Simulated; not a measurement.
# ScPb, revPBE: a self-consistent calculation at fixed positions

Program: an electronic-structure code (development build), plane waves with its own PAW datasets. The cell is a known structure type with other elements put in, at an estimated volume, with no exact symmetry. It was generated, and needn't be a real material.

## Input

Lengths are in Å, energies in eV and positions fractional. Keys for the starting density, mixing and convergence are left out.

```yaml
crystal:
  lattice:
    - [3.74873371, -0.00600865, -0.0271003]
    - [-0.00600865, 3.77929332, 0.07624076]
    - [-0.0271003, 0.07624076, 3.71288674]
  atoms:
    - { symbol: Sc, position: [0.505015, 0.507513, 0.538722] }
    - { symbol: Pb, position: [0.003414, 0.03839, 0.952061] }
kpoints:
  mp_grid: { grid: [5, 5, 5], shift: [0.0, 0.5, 0.0] }
magnetization:
  spin_polarized: false
scf:
  occupations: { method: gaussian, width: 0.0454 }
  lower_state_search: "off"
hamiltonian:
  pseudopotentials: { kind: paw }
  xc: revpbe
basis:
  ecutwfc: 420
```

## Result

- Free energy: -14056.5059 eV per cell, -7028.2530 eV per atom (its zero depends on the PAW datasets)
- Energy extrapolated to zero smearing: -14056.5031 eV per cell
- Valence electrons: 25
- k-points at the start of the run: 63
- Spin: not polarised

Electrons near each atom are the smooth valence density's integral over a sphere (radii in Å: Sc 1.40, Pb 1.40). The spheres may overlap, only waves up to 11 Å⁻¹ are summed, and the values aren't ionic charges.

| Atom | Electrons |
|---|---|
| Sc 1 | 9.40 |
| Pb 2 | 12.14 |

Long-wave Fourier components of the smooth valence density, as its integral over the cell times exp(-iG·r), in electrons:

| h k l | d, Å | Re | Im |
|---|---|---|---|
| 0 1 0 | 3.777 | 1.53 | -1.87 |
| 1 0 0 | 3.748 | 1.79 | 0.04 |
| 0 0 1 | 3.710 | 1.57 | 4.52 |
| 0 1 1 | 2.702 | 12.1 | -1.25 |
| 1 -1 0 | 2.664 | 12.0 | 1.50 |
| 1 1 0 | 2.657 | 11.9 | -2.12 |
| 1 0 -1 | 2.656 | 11.7 | -0.86 |
| 1 0 1 | 2.618 | 11.5 | 0.24 |
| 0 1 -1 | 2.595 | 10.8 | -2.16 |
| 1 -1 -1 | 2.205 | 0.47 | -1.59 |
| 1 1 1 | 2.179 | 0.50 | 1.64 |
| 1 1 -1 | 2.142 | -0.47 | -3.25 |
| 1 -1 1 | 2.125 | -0.33 | 3.31 |
| 0 2 0 | 1.889 | 7.15 | -2.11 |

This state isn't known to be the ground state.
